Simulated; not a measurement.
# Sr4Sn2S8, PBE: a self-consistent calculation at fixed positions

Program: an electronic-structure code (development build), plane waves with its own PAW datasets. The cell is disordered. It was generated, and needn't be a real material.

## Input

Lengths are in Å, energies in eV and positions fractional. Keys for the starting density, mixing and convergence are left out.

```yaml
crystal:
  lattice:
    - [7.697766, 0.093514, -0.274453]
    - [-0.843895, 7.806842, 1.712504]
    - [-0.04852, -1.512595, 6.263357]
  atoms:
    - { symbol: Sr, position: [0.9494, 0.321087, 0.593053] }
    - { symbol: Sr, position: [0.39899, 0.174659, 0.540249] }
    - { symbol: Sr, position: [0.698415, 0.251594, 0.093203] }
    - { symbol: Sr, position: [0.512343, 0.574246, 0.783644] }
    - { symbol: Sn, position: [0.969596, 0.609178, 0.062046] }
    - { symbol: Sn, position: [0.818699, 0.722207, 0.460922] }
    - { symbol: S, position: [0.034392, 0.105191, 0.969428] }
    - { symbol: S, position: [0.104467, 0.919642, 0.331616] }
    - { symbol: S, position: [0.192845, 0.642374, 0.479712] }
    - { symbol: S, position: [0.506662, 0.934052, 0.866759] }
    - { symbol: S, position: [0.323019, 0.069178, 0.093452] }
    - { symbol: S, position: [0.316633, 0.749356, 0.136404] }
    - { symbol: S, position: [0.224699, 0.384222, 0.054546] }
    - { symbol: S, position: [0.817516, 0.864646, 0.860964] }
kpoints:
  mp_grid: { grid: [3, 3, 3], shift: [0.0, 0.5, 0.0] }
magnetization:
  spin_polarized: false
scf:
  occupations: { method: fermi_dirac }
  lower_state_search: "off"
hamiltonian:
  pseudopotentials: { kind: paw }
  xc: pbe
basis:
  ecutwfc: 420
```

## Result

- Free energy: -33443.5575 eV per cell, -2388.8255 eV per atom (its zero depends on the PAW datasets)
- Energy extrapolated to zero smearing: -33443.3945 eV per cell
- Valence electrons: 116
- k-points at the start of the run: 14
- Spin: not polarised

Electrons near each atom are the smooth valence density's integral over a sphere (radii in Å: Sr 1.40, Sn 1.40, S 1.32). The spheres may overlap, only waves up to 11 Å⁻¹ are summed, and the values aren't ionic charges.

| Atom | Electrons |
|---|---|
| Sr 1 | 7.99 |
| Sr 2 | 7.99 |
| Sr 3 | 8.03 |
| Sr 4 | 8.04 |
| Sn 5 | 12.11 |
| Sn 6 | 12.09 |
| S 7 | 5.20 |
| S 8 | 5.20 |
| S 9 | 5.14 |
| S 10 | 5.24 |
| S 11 | 5.29 |
| S 12 | 5.11 |
| S 13 | 5.13 |
| S 14 | 5.19 |

Long-wave Fourier components of the smooth valence density, as its integral over the cell times exp(-iG·r), in electrons:

| h k l | d, Å | Re | Im |
|---|---|---|---|
| 0 1 0 | 7.994 | -4.82 | 9.75 |
| 1 0 0 | 7.655 | 12.2 | 1.03 |
| 0 0 1 | 6.435 | 9.71 | -2.32 |
| 1 -1 0 | 5.833 | -2.10 | -13.4 |
| 1 1 0 | 5.268 | -14.5 | 3.22 |
| 0 1 -1 | 5.074 | -2.54 | -1.91 |
| 1 0 -1 | 5.045 | 5.72 | 8.04 |
| 0 1 1 | 4.953 | 4.76 | -4.80 |
| 1 0 1 | 4.815 | -7.21 | -13.2 |
| 1 -1 -1 | 4.361 | 5.22 | -4.66 |
| 1 -1 1 | 4.284 | -23.6 | 14.0 |
| 1 1 -1 | 4.177 | -1.28 | 1.09 |
| 0 2 0 | 3.997 | -13.7 | -14.9 |
| 1 1 1 | 3.982 | 11.7 | -0.73 |

This state isn't known to be the ground state.
